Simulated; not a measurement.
# KZn4Sr3, PBE: a self-consistent calculation at fixed positions

Program: an electronic-structure code (development build), plane waves with its own PAW datasets. The cell is a known structure type with other elements put in, at an estimated volume. It was generated, and needn't be a real material.

## Input

Lengths are in Å, energies in eV and positions fractional. Keys for the starting density, mixing and convergence are left out.

```yaml
crystal:
  lattice:
    - [4.474329, 0.0, 0.0]
    - [-2.237164, 3.874883, 0.0]
    - [0.0, -2.583252, 12.602833]
  atoms:
    - { symbol: K, position: [0.5, 0.0, 0.5] }
    - { symbol: Zn, position: [0.30324, 0.60648, 0.90972] }
    - { symbol: Zn, position: [0.69676, 0.39352, 0.09028] }
    - { symbol: Zn, position: [0.08656, 0.17312, 0.25968] }
    - { symbol: Zn, position: [0.91344, 0.82688, 0.74032] }
    - { symbol: Sr, position: [0.23407, 0.46814, 0.70221] }
    - { symbol: Sr, position: [0.76593, 0.53186, 0.29779] }
    - { symbol: Sr, position: [0.0, 0.0, 0.0] }
kpoints:
  mp_grid: { grid: [5, 5, 2], shift: [0.0, 0.5, 0.5] }
magnetization:
  spin_polarized: false
scf:
  occupations: { method: fermi_dirac }
  lower_state_search: "off"
hamiltonian:
  pseudopotentials: { kind: paw }
  xc: pbe
basis:
  ecutwfc: 420
```

## Result

- Free energy: -25440.7901 eV per cell, -3180.0988 eV per atom (its zero depends on the PAW datasets)
- Energy extrapolated to zero smearing: -25440.6904 eV per cell
- Valence electrons: 87
- k-points at the start of the run: 15
- Spin: not polarised

Electrons near each atom are the smooth valence density's integral over a sphere (radii in Å: K 1.40, Zn 1.40, Sr 1.40). The spheres may overlap, only waves up to 11 Å⁻¹ are summed, and the values aren't ionic charges.

| Atom | Electrons |
|---|---|
| K 1 | 7.86 |
| Zn 2 | 11.21 |
| Zn 3 | 11.21 |
| Zn 4 | 11.31 |
| Zn 5 | 11.31 |
| Sr 6 | 8.33 |
| Sr 7 | 8.33 |
| Sr 8 | 8.21 |

Long-wave Fourier components of the smooth valence density, as its integral over the cell times exp(-iG·r), in electrons:

| h k l | d, Å | Re | Im |
|---|---|---|---|
| 0 0 1 | 12.603 | 13.6 | 0.00 |
| 0 0 2 | 6.301 | -10.2 | 0.00 |
| 0 0 3 | 4.201 | 11.0 | 0.00 |
| 0 1 -1 | 3.855 | 11.1 | 0.00 |
| 1 0 0 | 3.855 | 11.1 | 0.00 |
| 1 -1 0 | 3.855 | 11.1 | 0.00 |
| 0 1 0 | 3.796 | -5.58 | 0.00 |
| 1 -1 1 | 3.796 | -5.57 | 0.00 |
| 1 0 -1 | 3.796 | -5.57 | 0.00 |
| 0 1 -2 | 3.585 | 15.1 | 0.00 |
| 1 0 1 | 3.585 | 15.1 | 0.00 |
| 1 -1 -1 | 3.585 | 15.1 | 0.00 |
| 0 1 1 | 3.449 | -29.7 | 0.00 |
| 1 -1 2 | 3.449 | -29.7 | 0.00 |

This state isn't known to be the ground state.
